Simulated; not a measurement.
# Er2Pt4, PBE: a self-consistent calculation at fixed positions

Program: an electronic-structure code (development build), plane waves with its own PAW datasets. The cell is strained, with displaced atoms. It was generated, and needn't be a real material.

## Input

Lengths are in Å, energies in eV and positions fractional. Keys for the starting density, mixing and convergence are left out.

```yaml
crystal:
  lattice:
    - [0.00139, 3.895316, 3.897081]
    - [3.896704, 0.002054, 3.896417]
    - [3.894897, 3.892844, 0.003861]
  atoms:
    - { symbol: Er, position: [0.991208, 0.016042, 0.001972] }
    - { symbol: Er, position: [0.276927, 0.253307, 0.222922] }
    - { symbol: Pt, position: [0.634649, 0.655732, 0.597983] }
    - { symbol: Pt, position: [0.134928, 0.65632, 0.601188] }
    - { symbol: Pt, position: [0.633822, 0.619353, 0.136957] }
    - { symbol: Pt, position: [0.641186, 0.127219, 0.642795] }
kpoints:
  mp_grid: { grid: [4, 4, 4], shift: [0.5, 0.5, 0.5] }
magnetization:
  spin_polarized: false
scf:
  occupations: { method: fermi_dirac }
  lower_state_search: "off"
hamiltonian:
  pseudopotentials: { kind: paw }
  xc: pbe
basis:
  ecutwfc: 420
```

## Result

- Free energy: -74270.2713 eV per cell, -12378.3785 eV per atom (its zero depends on the PAW datasets)
- Energy extrapolated to zero smearing: -74269.6621 eV per cell
- Valence electrons: 116
- k-points at the start of the run: 32
- Spin: not polarised

Electrons near each atom are the smooth valence density's integral over a sphere (radii in Å: Er 1.40, Pt 1.40). The spheres may overlap, only waves up to 11 Å⁻¹ are summed, and the values aren't ionic charges.

| Atom | Electrons |
|---|---|
| Er 1 | 19.99 |
| Er 2 | 19.99 |
| Pt 3 | 17.00 |
| Pt 4 | 17.01 |
| Pt 5 | 17.02 |
| Pt 6 | 17.01 |

Long-wave Fourier components of the smooth valence density, as its integral over the cell times exp(-iG·r), in electrons:

| h k l | d, Å | Re | Im |
|---|---|---|---|
| 1 1 1 | 4.500 | -5.21 | 0.43 |
| 1 0 0 | 4.497 | -3.76 | 5.10 |
| 0 1 0 | 4.496 | 0.99 | 3.59 |
| 0 0 1 | 4.494 | -1.87 | -0.73 |
| 0 1 1 | 3.895 | 1.33 | -4.50 |
| 1 1 0 | 3.895 | 1.61 | 2.32 |
| 1 0 1 | 3.893 | -0.82 | 0.93 |
| 1 2 1 | 2.755 | 27.4 | -1.16 |
| 2 1 1 | 2.755 | 26.7 | -4.16 |
| 1 -1 0 | 2.754 | 27.0 | 0.04 |
| 1 1 2 | 2.753 | 26.7 | -1.00 |
| 1 0 -1 | 2.753 | 26.4 | -3.88 |
| 0 1 -1 | 2.752 | 25.9 | -12.8 |
| 2 2 1 | 2.350 | 14.8 | -29.0 |

This state isn't known to be the ground state.
